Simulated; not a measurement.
# Bi4La2Au2, PBE: a self-consistent calculation at fixed positions

Program: an electronic-structure code (development build), plane waves with its own PAW datasets. The cell is strained, with displaced atoms. It was generated, and needn't be a real material.

## Input

Lengths are in Å, energies in eV and positions fractional. Keys for the starting density, mixing and convergence are left out.

```yaml
crystal:
  lattice:
    - [4.502238, -0.000471, -6.8e-05]
    - [-0.000471, 4.501445, 0.000275]
    - [-0.000147, 0.000591, 9.677074]
  atoms:
    - { symbol: Bi, position: [0.227865, 0.245111, 0.823132] }
    - { symbol: Bi, position: [0.742821, 0.74317, 0.180618] }
    - { symbol: La, position: [0.759207, 0.760777, 0.767213] }
    - { symbol: La, position: [0.244256, 0.231642, 0.234492] }
    - { symbol: Bi, position: [0.744483, 0.249956, 0.505049] }
    - { symbol: Bi, position: [0.24682, 0.754506, 0.502141] }
    - { symbol: Au, position: [0.756582, 0.256904, 0.998793] }
    - { symbol: Au, position: [0.241809, 0.753647, 0.99928] }
kpoints:
  mp_grid: { grid: [4, 4, 2], shift: [0.0, 0.0, 0.0] }
magnetization:
  spin_polarized: false
scf:
  occupations: { method: fermi_dirac }
  lower_state_search: "off"
hamiltonian:
  pseudopotentials: { kind: paw }
  xc: pbe
basis:
  ecutwfc: 420
```

## Result

- Free energy: -88388.8655 eV per cell, -11048.6082 eV per atom (its zero depends on the PAW datasets)
- Energy extrapolated to zero smearing: -88388.8296 eV per cell
- Valence electrons: 120
- k-points at the start of the run: 20
- Spin: not polarised

Electrons near each atom are the smooth valence density's integral over a sphere (radii in Å: Bi 1.40, La 1.40, Au 1.40). The spheres may overlap, only waves up to 11 Å⁻¹ are summed, and the values aren't ionic charges.

| Atom | Electrons |
|---|---|
| Bi 1 | 13.08 |
| Bi 2 | 13.05 |
| La 3 | 8.34 |
| La 4 | 8.32 |
| Bi 5 | 12.93 |
| Bi 6 | 12.93 |
| Au 7 | 18.03 |
| Au 8 | 18.03 |

Long-wave Fourier components of the smooth valence density, as its integral over the cell times exp(-iG·r), in electrons:

| h k l | d, Å | Re | Im |
|---|---|---|---|
| 0 0 1 | 9.677 | 22.3 | 0.70 |
| 0 0 2 | 4.838 | 25.7 | -0.17 |
| 1 0 0 | 4.502 | 2.92 | 0.10 |
| 0 1 0 | 4.501 | 1.12 | 0.04 |
| 1 0 -1 | 4.082 | -4.16 | -1.95 |
| 1 0 1 | 4.082 | 8.15 | 1.75 |
| 0 1 1 | 4.082 | 6.23 | 0.25 |
| 0 1 -1 | 4.081 | -7.27 | -0.54 |
| 1 0 -2 | 3.296 | -11.7 | -1.67 |
| 1 0 2 | 3.296 | 11.9 | 0.95 |
| 0 1 2 | 3.296 | 10.6 | 0.15 |
| 0 1 -2 | 3.296 | -12.2 | -0.74 |
| 0 0 3 | 3.226 | -11.4 | 2.23 |
| 1 -1 0 | 3.184 | -16.0 | -1.03 |

This state isn't known to be the ground state.
